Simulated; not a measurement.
# CoSc3C4, PBE: a self-consistent calculation at fixed positions

Program: an electronic-structure code (development build), plane waves with its own PAW datasets. The cell is a known structure type with other elements put in, then strained and with its atoms displaced. It was generated, and needn't be a real material.

## Input

Lengths are in Å, energies in eV and positions fractional. Keys for the starting density, mixing and convergence are left out.

```yaml
crystal:
  lattice:
    - [0.000224, 4.375141, -0.00385]
    - [3.409339, 0.000174, 0.00281]
    - [1.699819, 2.192939, -6.02256]
  atoms:
    - { symbol: Co, position: [0.006597, 0.554979, 0.989868] }
    - { symbol: Sc, position: [0.450685, 0.965895, 0.987569] }
    - { symbol: Sc, position: [0.811048, 0.81276, 0.382969] }
    - { symbol: Sc, position: [0.157273, 0.179457, 0.614526] }
    - { symbol: C, position: [0.450826, 0.588192, 0.75184] }
    - { symbol: C, position: [0.766466, 0.615457, 0.779901] }
    - { symbol: C, position: [0.534838, 0.376615, 0.293674] }
    - { symbol: C, position: [0.175926, 0.41169, 0.22762] }
kpoints:
  mp_grid: { grid: [5, 6, 3], shift: [0.5, 0.0, 0.0] }
magnetization:
  spin_polarized: false
scf:
  occupations: { method: fermi_dirac }
  lower_state_search: "off"
hamiltonian:
  pseudopotentials: { kind: paw }
  xc: pbe
basis:
  ecutwfc: 420
```

## Result

- Free energy: -12538.7642 eV per cell, -1567.3455 eV per atom (its zero depends on the PAW datasets)
- Energy extrapolated to zero smearing: -12538.7127 eV per cell
- Valence electrons: 66
- k-points at the start of the run: 46
- Spin: not polarised

Electrons near each atom are the smooth valence density's integral over a sphere (radii in Å: Co 1.39, Sc 1.40, C 1.06). The spheres may overlap, only waves up to 11 Å⁻¹ are summed, and the values aren't ionic charges.

| Atom | Electrons |
|---|---|
| Co 1 | 17.43 |
| Sc 2 | 10.15 |
| Sc 3 | 9.96 |
| Sc 4 | 9.90 |
| C 5 | 4.11 |
| C 6 | 4.15 |
| C 7 | 3.73 |
| C 8 | 3.91 |

Long-wave Fourier components of the smooth valence density, as its integral over the cell times exp(-iG·r), in electrons:

| h k l | d, Å | Re | Im |
|---|---|---|---|
| 0 0 1 | 6.022 | 11.2 | 1.68 |
| 1 0 1 | 4.114 | 7.86 | -3.38 |
| 1 0 0 | 4.110 | 9.98 | -2.26 |
| 0 1 0 | 3.282 | -8.30 | 6.04 |
| 0 1 1 | 3.279 | -8.19 | 6.29 |
| 0 0 2 | 3.011 | 11.5 | 4.24 |
| 1 0 2 | 2.961 | -2.40 | -4.30 |
| 1 0 -1 | 2.955 | -1.47 | -3.04 |
| 1 1 1 | 2.689 | -1.70 | 2.16 |
| 1 -1 0 | 2.689 | -1.67 | -2.97 |
| 0 1 -1 | 2.601 | -10.6 | 5.89 |
| 0 1 2 | 2.597 | -9.78 | 3.21 |
| 1 -1 1 | 2.458 | -23.5 | -3.97 |
| 1 1 0 | 2.456 | -21.0 | 1.02 |

This state isn't known to be the ground state.
